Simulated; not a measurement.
# Si2CAl2, HSE06: a self-consistent calculation at fixed positions

Program: an electronic-structure code (development build), plane waves with its own PAW datasets. The cell is a known structure type with other elements put in, then strained and with its atoms displaced. It was generated, and needn't be a real material.

## Input

Lengths are in Å, energies in eV and positions fractional. Keys for the starting density, mixing and convergence are left out.

```yaml
crystal:
  lattice:
    - [3.740758, -0.004254, -0.011041]
    - [-1.874063, 3.232471, -0.006645]
    - [-0.017331, -0.02205, 5.878437]
  atoms:
    - { symbol: Si, position: [0.332881, 0.668033, 0.25562] }
    - { symbol: Si, position: [0.657561, 0.335252, 0.738314] }
    - { symbol: C, position: [0.000646, 0.996618, 0.994722] }
    - { symbol: Al, position: [0.331161, 0.670508, 0.64624] }
    - { symbol: Al, position: [0.664895, 0.330948, 0.348723] }
kpoints:
  mp_grid: { grid: [4, 4, 2], shift: [0, 0, 0] }
magnetization:
  spin_polarized: false
scf:
  occupations: { method: cold, width: 0.0294 }
hamiltonian:
  pseudopotentials: { kind: paw }
  xc: hse06
basis:
  ecutwfc: 420
```

## Result

The hybrid ran on the mesh above. Its free energy and density were then corrected to a 6×6×3 mesh, by adding the change that a PBE run showed between the two meshes.

- Free energy: -2590.3746 eV per cell, -518.0749 eV per atom (its zero depends on the PAW datasets)
- Valence electrons: 18
- k-points at the start of the run: 20
- Spin: not polarised

Electrons near each atom are the smooth valence density's integral over a sphere (radii in Å: Si 1.40, C 1.06, Al 1.40). The spheres may overlap, only waves up to 11 Å⁻¹ are summed, and the values aren't ionic charges.

| Atom | Electrons |
|---|---|
| Si 1 | 3.82 |
| Si 2 | 3.83 |
| C 3 | 3.12 |
| Al 4 | 2.87 |
| Al 5 | 2.88 |

Long-wave Fourier components of the smooth valence density, as its integral over the cell times exp(-iG·r), in electrons:

| h k l | d, Å | Re | Im |
|---|---|---|---|
| 0 0 1 | 5.878 | 0.72 | 0.07 |
| 1 -1 0 | 3.240 | 0.37 | -0.12 |
| 1 0 0 | 3.234 | 0.25 | -0.06 |
| 0 1 0 | 3.230 | 0.37 | 0.06 |
| 0 0 2 | 2.939 | -0.19 | 0.06 |
| 1 0 -1 | 2.844 | 3.53 | -0.05 |
| 0 1 -1 | 2.840 | 1.39 | 0.01 |
| 1 -1 -1 | 2.839 | 1.36 | -0.16 |
| 1 -1 1 | 2.836 | 3.57 | 0.12 |
| 1 0 1 | 2.823 | 1.42 | 0.00 |
| 0 1 1 | 2.822 | 3.49 | 0.12 |
| 1 0 -2 | 2.185 | 1.22 | -0.10 |
| 0 1 -2 | 2.182 | 1.71 | -0.08 |
| 1 -1 -2 | 2.179 | 1.70 | -0.11 |

This state isn't known to be the ground state.
